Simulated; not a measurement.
# Fe2Ge2Li4S8, a composed functional: a self-consistent calculation at fixed positions

Program: an electronic-structure code (development build), plane waves with its own PAW datasets. The cell is a known structure type with other elements put in, at an estimated volume. It was generated, and needn't be a real material.

## Input

Lengths are in Å, energies in eV and positions fractional. Keys for the starting density, mixing and convergence are left out.

```yaml
crystal:
  lattice:
    - [7.43444397, 0.0, 0.0]
    - [0.0, 6.58159732, 0.0]
    - [0.0, 0.0, 6.11943035]
  atoms:
    - { symbol: Fe, position: [0.0, 0.85255, 0.37172] }
    - { symbol: Fe, position: [0.5, 0.14745, 0.87172] }
    - { symbol: Ge, position: [0.5, 0.82613, 0.37507] }
    - { symbol: Ge, position: [0.0, 0.17387, 0.87507] }
    - { symbol: Li, position: [0.7546, 0.6689, 0.877] }
    - { symbol: Li, position: [0.7454, 0.3311, 0.377] }
    - { symbol: Li, position: [0.2454, 0.6689, 0.877] }
    - { symbol: Li, position: [0.2546, 0.3311, 0.377] }
    - { symbol: S, position: [0.0, 0.86589, 0.77174] }
    - { symbol: S, position: [0.5, 0.13411, 0.27174] }
    - { symbol: S, position: [0.72929, 0.66872, 0.25376] }
    - { symbol: S, position: [0.77071, 0.33128, 0.75376] }
    - { symbol: S, position: [0.27071, 0.66872, 0.25376] }
    - { symbol: S, position: [0.22929, 0.33128, 0.75376] }
    - { symbol: S, position: [0.5, 0.80719, 0.72108] }
    - { symbol: S, position: [0.0, 0.19281, 0.22108] }
kpoints:
  mp_grid: { grid: [3, 3, 3], shift: [0.0, 0.5, 0.0] }
magnetization:
  spin_polarized: false
scf:
  occupations: { method: fermi_dirac }
  lower_state_search: "off"
hamiltonian:
  pseudopotentials: { kind: paw }
  xc: { exchange: r2scan, correlation: pbe }
basis:
  ecutwfc: 500
```

## Result

- Free energy: -25651.9939 eV per cell, -1603.2496 eV per atom (its zero depends on the PAW datasets)
- Energy extrapolated to zero smearing: -25651.9294 eV per cell
- Valence electrons: 120
- k-points at the start of the run: 8
- Spin: not polarised

Electrons near each atom are the smooth valence density's integral over a sphere (radii in Å: Fe 1.40, Ge 1.40, Li 1.40, S 1.32). The spheres may overlap, only waves up to 11 Å⁻¹ are summed, and the values aren't ionic charges.

| Atom | Electrons |
|---|---|
| Fe 1 | 15.19 |
| Fe 2 | 15.19 |
| Ge 3 | 13.81 |
| Ge 4 | 13.81 |
| Li 5 | 3.18 |
| Li 6 | 3.18 |
| Li 7 | 3.18 |
| Li 8 | 3.18 |
| S 9 | 5.54 |
| S 10 | 5.54 |
| S 11 | 5.55 |
| S 12 | 5.55 |
| S 13 | 5.55 |
| S 14 | 5.55 |
| S 15 | 5.56 |
| S 16 | 5.56 |

Long-wave Fourier components of the smooth valence density, as its integral over the cell times exp(-iG·r), in electrons:

| h k l | d, Å | Re | Im |
|---|---|---|---|
| 0 1 0 | 6.582 | 24.7 | 0.00 |
| 1 1 0 | 4.928 | 0.00 | -2.42 |
| 1 -1 0 | 4.928 | 0.00 | 2.42 |
| 1 0 1 | 4.725 | 0.48 | -0.72 |
| 1 0 -1 | 4.725 | 0.48 | 0.72 |
| 0 1 1 | 4.482 | 24.8 | -24.4 |
| 0 1 -1 | 4.482 | -24.8 | -24.4 |
| 1 1 1 | 3.838 | -2.60 | -2.78 |
| 1 1 -1 | 3.838 | -2.60 | 2.78 |
| 1 -1 1 | 3.838 | -2.60 | -2.78 |
| 1 -1 -1 | 3.838 | -2.60 | 2.78 |
| 2 0 0 | 3.717 | 37.9 | 0.00 |
| 0 2 0 | 3.291 | -34.1 | 0.00 |
| 2 1 0 | 3.237 | 39.0 | 0.00 |

This state isn't known to be the ground state.
